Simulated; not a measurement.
# O3HfCa, r2SCAN: a self-consistent calculation at fixed positions

Program: an electronic-structure code (development build), plane waves with its own PAW datasets. The cell is a known structure type with other elements put in, then strained and with its atoms displaced. It was generated, and needn't be a real material.

## Input

Lengths are in Å, energies in eV and positions fractional. Keys for the starting density, mixing and convergence are left out.

```yaml
crystal:
  lattice:
    - [3.925869, 0.025607, -0.008485]
    - [0.025607, 3.951414, -0.036044]
    - [-0.008485, -0.036044, 3.996529]
  atoms:
    - { symbol: O, position: [0.499402, 0.512384, 0.002668] }
    - { symbol: O, position: [0.98309, 0.487009, 0.529202] }
    - { symbol: O, position: [0.499878, 0.033338, 0.504232] }
    - { symbol: Hf, position: [0.497488, 0.513409, 0.485648] }
    - { symbol: Ca, position: [0.009926, 0.991523, 0.984241] }
kpoints:
  mp_grid: { grid: [5, 5, 5], shift: [0.5, 0.0, 0.5] }
magnetization:
  spin_polarized: false
scf:
  occupations: { method: cold, width: 0.0853 }
  lower_state_search: "off"
hamiltonian:
  pseudopotentials: { kind: paw }
  xc: r2scan
basis:
  ecutwfc: 500
```

## Result

- Free energy: -19269.4734 eV per cell, -3853.8947 eV per atom (its zero depends on the PAW datasets)
- Energy extrapolated to zero smearing: -19269.4734 eV per cell
- Valence electrons: 54
- k-points at the start of the run: 63
- Spin: not polarised

Electrons near each atom are the smooth valence density's integral over a sphere (radii in Å: O 0.95, Hf 1.40, Ca 1.40). The spheres may overlap, only waves up to 11 Å⁻¹ are summed, and the values aren't ionic charges.

| Atom | Electrons |
|---|---|
| O 1 | 5.86 |
| O 2 | 5.88 |
| O 3 | 5.88 |
| Hf 4 | 25.21 |
| Ca 5 | 8.30 |

Long-wave Fourier components of the smooth valence density, as the integral over the cell of the density times exp(-iG·r), in electrons:

| h k l | d, Å | Re | Im |
|---|---|---|---|
| 0 0 1 | 3.996 | -18.5 | -0.12 |
| 0 1 0 | 3.951 | -18.6 | 0.95 |
| 1 0 0 | 3.926 | -18.6 | -0.21 |
| 0 1 -1 | 2.835 | 17.3 | -0.93 |
| 1 0 -1 | 2.806 | 17.6 | -3.34 |
| 1 1 0 | 2.803 | 17.6 | -1.43 |
| 1 0 1 | 2.795 | 17.4 | 2.25 |
| 0 1 1 | 2.784 | 17.5 | 1.90 |
| 1 -1 0 | 2.767 | 17.3 | 0.39 |
| 1 1 -1 | 2.312 | 1.00 | 2.25 |
| 1 -1 1 | 2.285 | 1.25 | -2.42 |
| 1 1 1 | 2.278 | 0.96 | -1.09 |
| 1 -1 -1 | 2.264 | 0.76 | 0.91 |
| 0 0 2 | 1.998 | 24.6 | 1.50 |

This state isn't known to be the ground state.
